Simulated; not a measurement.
# Sc2B4N4, a composed functional: a self-consistent calculation at fixed positions

Program: an electronic-structure code (development build), plane waves with its own PAW datasets. The cell is a known structure type with other elements put in, at an estimated volume. It was generated, and needn't be a real material.

## Input

Lengths are in Å, energies in eV and positions fractional. Keys for the starting density, mixing and convergence are left out.

```yaml
crystal:
  lattice:
    - [5.291241, 0.0, 0.0]
    - [0.0, 5.291241, 0.0]
    - [0.0, 0.0, 3.427692]
  atoms:
    - { symbol: Sc, position: [0.0, 0.0, 0.0] }
    - { symbol: Sc, position: [0.5, 0.5, 0.0] }
    - { symbol: B, position: [0.3629, 0.8629, 0.5] }
    - { symbol: B, position: [0.1371, 0.3629, 0.5] }
    - { symbol: B, position: [0.6371, 0.1371, 0.5] }
    - { symbol: B, position: [0.8629, 0.6371, 0.5] }
    - { symbol: "N", position: [0.1618, 0.6618, 0.5] }
    - { symbol: "N", position: [0.3382, 0.1618, 0.5] }
    - { symbol: "N", position: [0.8382, 0.3382, 0.5] }
    - { symbol: "N", position: [0.6618, 0.8382, 0.5] }
kpoints:
  mp_grid: { grid: [2, 2, 4], shift: [0, 0, 0] }
magnetization:
  spin_polarized: false
scf:
  occupations: { method: fermi_dirac }
hamiltonian:
  pseudopotentials: { kind: paw }
  xc:
    exchange: hjs_pbesol
    correlation: pbesol
    exx: { coeff: 0.282, omega: 0.297 }
total_charge: 2
basis:
  ecutwfc: 420
```

## Result

The hybrid ran on the mesh above. Its free energy and density were then corrected to a 4×4×5 mesh, by adding the change that a PBEsol run showed between the two meshes.

- Free energy: -6403.7061 eV per cell, -640.3706 eV per atom (its zero depends on the PAW datasets)
- Valence electrons: 52
- k-points at the start of the run: 9
- Spin: not polarised

Electrons near each atom are the smooth valence density's integral over a sphere (radii in Å: Sc 1.40, B 1.15, N 1.02). The spheres may overlap, only waves up to 11 Å⁻¹ are summed, and the values aren't ionic charges.

| Atom | Electrons |
|---|---|
| Sc 1 | 9.33 |
| Sc 2 | 9.33 |
| B 3 | 3.71 |
| B 4 | 3.71 |
| B 5 | 3.71 |
| B 6 | 3.71 |
| N 7 | 5.17 |
| N 8 | 5.17 |
| N 9 | 5.17 |
| N 10 | 5.17 |

Long-wave Fourier components of the smooth valence density, as its integral over the cell times exp(-iG·r), in electrons:

| h k l | d, Å | Re | Im |
|---|---|---|---|
| 1 1 0 | 3.741 | 7.50 | 0.00 |
| 1 -1 0 | 3.741 | 7.50 | 0.00 |
| 0 0 1 | 3.428 | -6.55 | 0.00 |
| 0 2 0 | 2.646 | 5.11 | 0.00 |
| 2 0 0 | 2.646 | 5.11 | 0.00 |
| 1 1 1 | 2.527 | 15.3 | 0.00 |
| 1 1 -1 | 2.527 | 15.3 | 0.00 |
| 1 -1 1 | 2.527 | 15.3 | 0.00 |
| 1 -1 -1 | 2.527 | 15.3 | 0.00 |
| 1 2 0 | 2.366 | -5.79 | 0.00 |
| 1 -2 0 | 2.366 | 5.79 | 0.00 |
| 2 1 0 | 2.366 | 5.79 | 0.00 |
| 2 -1 0 | 2.366 | -5.79 | 0.00 |
| 0 2 1 | 2.094 | 13.0 | 0.00 |

This state isn't known to be the ground state.
